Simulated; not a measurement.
# Si2Sr2Ag2, r2SCAN: a self-consistent calculation at fixed positions

Program: an electronic-structure code (development build), plane waves with its own PAW datasets. The cell is a known structure type with other elements put in, then strained and with its atoms displaced. It was generated, and needn't be a real material.

## Input

Lengths are in Å, energies in eV and positions fractional. Keys for the starting density, mixing and convergence are left out.

```yaml
crystal:
  lattice:
    - [4.487134, 0.064918, -0.067201]
    - [-2.187346, 3.694575, 0.046346]
    - [-0.12544, 0.027471, 7.841998]
  atoms:
    - { symbol: Si, position: [0.365304, 0.653682, 0.25124] }
    - { symbol: Si, position: [0.675155, 0.342052, 0.750063] }
    - { symbol: Sr, position: [0.017006, 0.00323, 0.005728] }
    - { symbol: Sr, position: [0.018771, 0.065114, 0.502163] }
    - { symbol: Ag, position: [0.311541, 0.661411, 0.748233] }
    - { symbol: Ag, position: [0.672335, 0.323149, 0.237416] }
kpoints:
  mp_grid: { grid: [5, 5, 3], shift: [0.5, 0.0, 0.0] }
magnetization:
  spin_polarized: false
scf:
  occupations: { method: fermi_dirac }
  lower_state_search: "off"
hamiltonian:
  pseudopotentials: { kind: paw }
  xc: r2scan
basis:
  ecutwfc: 500
```

## Result

- Free energy: -23597.4867 eV per cell, -3932.9144 eV per atom (its zero depends on the PAW datasets)
- Energy extrapolated to zero smearing: -23597.4044 eV per cell
- Valence electrons: 66
- k-points at the start of the run: 38
- Spin: not polarised

Electrons near each atom are the smooth valence density's integral over a sphere (radii in Å: Si 1.40, Sr 1.40, Ag 1.40). The spheres may overlap, only waves up to 11 Å⁻¹ are summed, and the values aren't ionic charges.

| Atom | Electrons |
|---|---|
| Si 1 | 3.39 |
| Si 2 | 3.34 |
| Sr 3 | 8.13 |
| Sr 4 | 8.14 |
| Ag 5 | 18.30 |
| Ag 6 | 18.32 |

Long-wave Fourier components of the smooth valence density, as its integral over the cell times exp(-iG·r), in electrons:

| h k l | d, Å | Re | Im |
|---|---|---|---|
| 0 0 1 | 7.839 | 1.18 | -0.14 |
| 0 0 2 | 3.920 | -21.2 | -3.24 |
| 1 0 0 | 3.893 | -2.69 | -1.72 |
| 1 -1 0 | 3.792 | -6.89 | 1.36 |
| 0 1 0 | 3.726 | -4.92 | -3.15 |
| 1 0 -1 | 3.519 | -23.0 | -0.30 |
| 1 0 1 | 3.455 | 22.0 | 2.65 |
| 1 -1 -1 | 3.455 | 19.2 | -2.43 |
| 0 1 1 | 3.375 | -21.3 | -0.40 |
| 1 -1 1 | 3.374 | -19.7 | -3.56 |
| 0 1 -1 | 3.355 | 21.3 | 2.13 |
| 1 0 -2 | 2.795 | 18.0 | -0.96 |
| 1 -1 -2 | 2.768 | 23.8 | -0.19 |
| 1 0 2 | 2.731 | 20.2 | 0.18 |

This state isn't known to be the ground state.
